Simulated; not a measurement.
# Yb2Er, r2SCANh: a self-consistent calculation at fixed positions

Program: an electronic-structure code (development build), plane waves with its own PAW datasets. The cell is a known structure type with other elements put in, at an estimated volume. It was generated, and needn't be a real material.

## Input

Lengths are in Å, energies in eV and positions fractional. Keys for the starting density, mixing and convergence are left out.

```yaml
crystal:
  lattice:
    - [0.0, 3.306639, 3.306639]
    - [3.306639, 0.0, 3.306639]
    - [3.306639, 3.306639, 0.0]
  atoms:
    - { symbol: Yb, position: [0.25, 0.25, 0.25] }
    - { symbol: Yb, position: [0.75, 0.75, 0.75] }
    - { symbol: Er, position: [0.0, 0.0, 0.0] }
kpoints:
  mp_grid: { grid: [3, 3, 3], shift: [0, 0, 0] }
magnetization:
  spin_polarized: false
scf:
  occupations: { method: fermi_dirac }
hamiltonian:
  pseudopotentials: { kind: paw }
  xc: r2scanh
basis:
  ecutwfc: 500
```

## Result

The hybrid ran on the mesh above. Its free energy and density were then corrected to a 5×5×5 mesh, by adding the change that an r2SCAN run showed between the two meshes.

- Free energy: -39696.7369 eV per cell, -13232.2456 eV per atom (its zero depends on the PAW datasets)
- Valence electrons: 70
- Spin: not polarised

Electrons near each atom are the smooth valence density's integral over a sphere (radii in Å: Yb 1.40, Er 1.40). The spheres may overlap, only waves up to 11 Å⁻¹ are summed, and the values aren't ionic charges.

| Atom | Electrons |
|---|---|
| Yb 1 | 22.39 |
| Yb 2 | 22.39 |
| Er 3 | 20.53 |

Long-wave Fourier components of the smooth valence density, as its integral over the cell times exp(-iG·r), in electrons:

| h k l | d, Å | Re | Im |
|---|---|---|---|
| 0 0 1 | 3.818 | 16.5 | 0.00 |
| 0 1 0 | 3.818 | 16.5 | 0.00 |
| 1 0 0 | 3.818 | 16.5 | 0.00 |
| 1 1 1 | 3.818 | 16.5 | 0.00 |
| 0 1 1 | 3.307 | -19.2 | 0.00 |
| 1 0 1 | 3.307 | -19.2 | 0.00 |
| 1 1 0 | 3.307 | -19.2 | 0.00 |
| 1 2 1 | 2.338 | 39.7 | 0.00 |
| 2 1 1 | 2.338 | 39.7 | 0.00 |
| 0 1 -1 | 2.338 | 39.7 | 0.00 |
| 1 0 -1 | 2.338 | 39.7 | 0.00 |
| 1 1 2 | 2.338 | 39.7 | 0.00 |
| 1 -1 0 | 2.338 | 39.7 | 0.00 |
| 0 1 2 | 1.994 | 10.2 | 0.00 |

This state isn't known to be the ground state.
